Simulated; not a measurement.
# Rh6Mn3Sn3, r2SCAN: a self-consistent calculation at fixed positions

Program: an electronic-structure code (development build), plane waves with its own PAW datasets. The cell is a slab in vacuum. It was generated, and needn't be a real material.

## Input

Lengths are in Å, energies in eV and positions fractional. Keys for the starting density, mixing and convergence are left out.

```yaml
crystal:
  lattice:
    - [4.480306, 0.0, 0.0]
    - [2.232246, 3.863144, 0.0]
    - [0.0, 0.0, 26.9199703]
  atoms:
    - { symbol: Rh, position: [0.377248, 0.399854, 0.34560942] }
    - { symbol: Rh, position: [0.770802, 0.692445, 0.49400406] }
    - { symbol: Rh, position: [0.015674, 0.076473, 0.60840119] }
    - { symbol: Rh, position: [0.080743, 0.053389, 0.41519787] }
    - { symbol: Rh, position: [0.409439, 0.312499, 0.55583318] }
    - { symbol: Rh, position: [0.751, 0.714742, 0.68424928] }
    - { symbol: Mn, position: [0.046628, 0.051852, 0.31575072] }
    - { symbol: Mn, position: [0.331414, 0.361345, 0.4571051] }
    - { symbol: Mn, position: [0.743038, 0.734197, 0.58139917] }
    - { symbol: Sn, position: [0.659571, 0.660015, 0.39381127] }
    - { symbol: Sn, position: [0.033468, 0.087562, 0.51749749] }
    - { symbol: Sn, position: [0.394708, 0.368566, 0.63636429] }
kpoints:
  mp_grid: { grid: [5, 5, 1], shift: [0.5, 0.0, 0.0] }
magnetization:
  spin_polarized: false
scf:
  occupations: { method: cold, width: 0.0122 }
  lower_state_search: "off"
hamiltonian:
  pseudopotentials: { kind: paw }
  xc: r2scan
efield:
  axis: 3
  dipole_correction: true
basis:
  ecutwfc: 500
```

## Result

- Free energy: -68307.4762 eV per cell, -5692.2897 eV per atom (its zero depends on the PAW datasets)
- Energy extrapolated to zero smearing: -68307.4761 eV per cell
- Valence electrons: 189
- k-points at the start of the run: 13
- Spin: not polarised

Electrons near each atom are the smooth valence density's integral over a sphere (radii in Å: Rh 1.40, Mn 1.40, Sn 1.40). The spheres may overlap, only waves up to 11 Å⁻¹ are summed, and the values aren't ionic charges.

| Atom | Electrons |
|---|---|
| Rh 1 | 16.15 |
| Rh 2 | 16.59 |
| Rh 3 | 16.53 |
| Rh 4 | 16.53 |
| Rh 5 | 16.89 |
| Rh 6 | 15.93 |
| Mn 7 | 14.00 |
| Mn 8 | 14.52 |
| Mn 9 | 14.82 |
| Sn 10 | 12.60 |
| Sn 11 | 12.73 |
| Sn 12 | 12.76 |

Long-wave Fourier components of the smooth valence density, as its integral over the cell times exp(-iG·r), in electrons:

| h k l | d, Å | Re | Im |
|---|---|---|---|
| 0 0 1 | 26.920 | -144 | 1.86 |
| 0 0 2 | 13.460 | 48.2 | -5.30 |
| 0 0 3 | 8.973 | 21.9 | 9.49 |
| 0 0 4 | 6.730 | -29.8 | -11.1 |
| 0 0 5 | 5.384 | 3.29 | 7.08 |
| 0 0 6 | 4.487 | 10.6 | 1.42 |
| 1 0 0 | 3.879 | 7.20 | 0.42 |
| 1 1 0 | 3.872 | -8.30 | -0.24 |
| 0 1 0 | 3.863 | -0.42 | -10.2 |
| 0 0 7 | 3.846 | 0.66 | -8.59 |
| 1 0 1 | 3.840 | -24.9 | -3.67 |
| 1 0 -1 | 3.840 | 15.4 | 4.75 |
| 1 1 1 | 3.833 | 2.14 | -20.8 |
| 1 1 -1 | 3.833 | 15.3 | 20.0 |

This state isn't known to be the ground state.
